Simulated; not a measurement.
# YRh2Si2, HSE06: a self-consistent calculation at fixed positions

Program: an electronic-structure code (development build), plane waves with its own PAW datasets. The cell is a known structure type with other elements put in, at an estimated volume. It was generated, and needn't be a real material.

## Input

Lengths are in Å, energies in eV and positions fractional. Keys for the starting density, mixing and convergence are left out.

```yaml
crystal:
  lattice:
    - [0.0, 4.115846, 0.0]
    - [4.115846, 0.0, 0.0]
    - [2.057923, 2.057923, -4.722819]
  atoms:
    - { symbol: "Y", position: [0.0, 0.0, 0.0] }
    - { symbol: Rh, position: [0.75, 0.25, 0.5] }
    - { symbol: Rh, position: [0.25, 0.75, 0.5] }
    - { symbol: Si, position: [0.375, 0.375, 0.25] }
    - { symbol: Si, position: [0.625, 0.625, 0.75] }
kpoints:
  mp_grid: { grid: [3, 3, 3], shift: [0, 0, 0] }
magnetization:
  spin_polarized: false
scf:
  occupations: { method: fermi_dirac, width: 0.0392 }
hamiltonian:
  pseudopotentials: { kind: paw }
  xc: hse06
basis:
  ecutwfc: 420
```

## Result

The hybrid ran on the mesh above. Its free energy and density were then corrected to a 5×5×4 mesh, by adding the change that a PBE run showed between the two meshes.

- Free energy: -17939.4992 eV per cell, -3587.8998 eV per atom (its zero depends on the PAW datasets)
- Valence electrons: 53
- k-points at the start of the run: 6
- Spin: not polarised

Electrons near each atom are the smooth valence density's integral over a sphere (radii in Å: Y 1.40, Rh 1.40, Si 1.40). The spheres may overlap, only waves up to 11 Å⁻¹ are summed, and the values aren't ionic charges.

| Atom | Electrons |
|---|---|
| Y 1 | 8.84 |
| Rh 2 | 16.68 |
| Rh 3 | 16.68 |
| Si 4 | 3.97 |
| Si 5 | 3.97 |

Long-wave Fourier components of the smooth valence density, as its integral over the cell times exp(-iG·r), in electrons:

| h k l | d, Å | Re | Im |
|---|---|---|---|
| 0 0 1 | 4.723 | -20.2 | 0.00 |
| 0 1 0 | 3.773 | 4.03 | 0.00 |
| 0 1 1 | 3.773 | 4.03 | 0.00 |
| 1 0 0 | 3.773 | 4.03 | 0.00 |
| 1 0 1 | 3.773 | 4.03 | 0.00 |
| 1 1 1 | 2.910 | -14.0 | 0.00 |
| 1 -1 0 | 2.910 | -14.0 | 0.00 |
| 0 1 2 | 2.501 | 4.84 | 0.00 |
| 0 1 -1 | 2.501 | 4.84 | 0.00 |
| 1 0 2 | 2.501 | 4.84 | 0.00 |
| 1 0 -1 | 2.501 | 4.84 | 0.00 |
| 1 1 0 | 2.478 | 21.8 | 0.00 |
| 1 1 2 | 2.478 | 21.8 | 0.00 |
| 1 -1 1 | 2.478 | 21.8 | 0.00 |

This state isn't known to be the ground state.
